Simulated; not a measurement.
# RhSm, r2SCAN +U: a self-consistent calculation at fixed positions

Program: an electronic-structure code (development build), plane waves with its own PAW datasets. The cell matches entry 2310183 of the Crystallography Open Database, at 0.998 times its volume per atom.

## Input

Lengths are in Å, energies in eV and positions fractional. Keys for the starting density, mixing and convergence are left out.

```yaml
crystal:
  lattice:
    - [3.46161662, 0.0, 0.0]
    - [0.0, 3.46161662, 0.0]
    - [0.0, 0.0, 3.46161662]
  atoms:
    - { symbol: Rh, position: [0.0, 0.0, 0.0], spin: 1.0 }
    - { symbol: Sm, position: [0.5, 0.5, 0.5], spin: -5.0 }
kpoints:
  mp_grid: { grid: [5, 5, 5], shift: [0.0, 0.0, 0.0] }
magnetization:
  spin_polarized: true
scf:
  occupations: { method: fermi_dirac }
hamiltonian:
  pseudopotentials: { kind: paw }
  xc: r2scan
  hubbard:
    projectors: all-electron-ortho-atomic
    sites: [{ species: Sm, l: f, u: 7.72, j: 0.82 }]
basis:
  ecutwfc: 500
```

## Result

- Free energy: -14674.2565 eV per cell, -7337.1283 eV per atom (its zero depends on the PAW datasets)
- Energy extrapolated to zero smearing: -14674.2490 eV per cell
- Valence electrons: 33
- k-points at the start of the run: 63 (the crystal's symmetry wasn't imposed)
- Spin: collinear
- Total spin moment of the cell: about -5.0 μB

Electrons near each atom are the smooth valence density's integral over a sphere (radii in Å: Rh 1.40, Sm 1.40). The spheres may overlap, only waves up to 11 Å⁻¹ are summed, and the values aren't ionic charges. The spin moments are the program's own, from other spheres that don't overlap.

| Atom | Electrons | Spin moment, μB |
|---|---|---|
| Rh 1 | 16.29 | 0.29 |
| Sm 2 | 13.69 | -5.10 |

Eigenvalues of the Hubbard occupation matrices (spin up; spin down):

- Sm 2 4f: 0.00 0.00 0.00 0.00 0.01 0.01 0.01; 0.01 0.01 1.00 1.00 1.00 1.00 1.00

Long-wave Fourier components of the smooth valence density, as its integral over the cell times exp(-iG·r), in electrons:

| h k l | d, Å | Re | Im |
|---|---|---|---|
| 0 0 1 | 3.462 | 2.29 | 0.00 |
| 0 1 0 | 3.462 | 2.29 | 0.00 |
| 1 0 0 | 3.462 | 2.28 | 0.00 |
| 0 1 1 | 2.448 | 15.5 | 0.00 |
| 0 1 -1 | 2.448 | 15.5 | 0.00 |
| 1 0 1 | 2.448 | 15.5 | 0.00 |
| 1 0 -1 | 2.448 | 15.5 | 0.00 |
| 1 1 0 | 2.448 | 15.5 | 0.00 |
| 1 -1 0 | 2.448 | 15.5 | 0.00 |
| 1 1 1 | 1.999 | 1.55 | 0.00 |
| 1 1 -1 | 1.999 | 1.55 | 0.00 |
| 1 -1 1 | 1.999 | 1.55 | 0.00 |
| 1 -1 -1 | 1.999 | 1.55 | 0.00 |
| 0 0 2 | 1.731 | 8.86 | 0.00 |

This state isn't known to be the ground state. An open f shell has many self-consistent states, and a run often ends in a higher one.
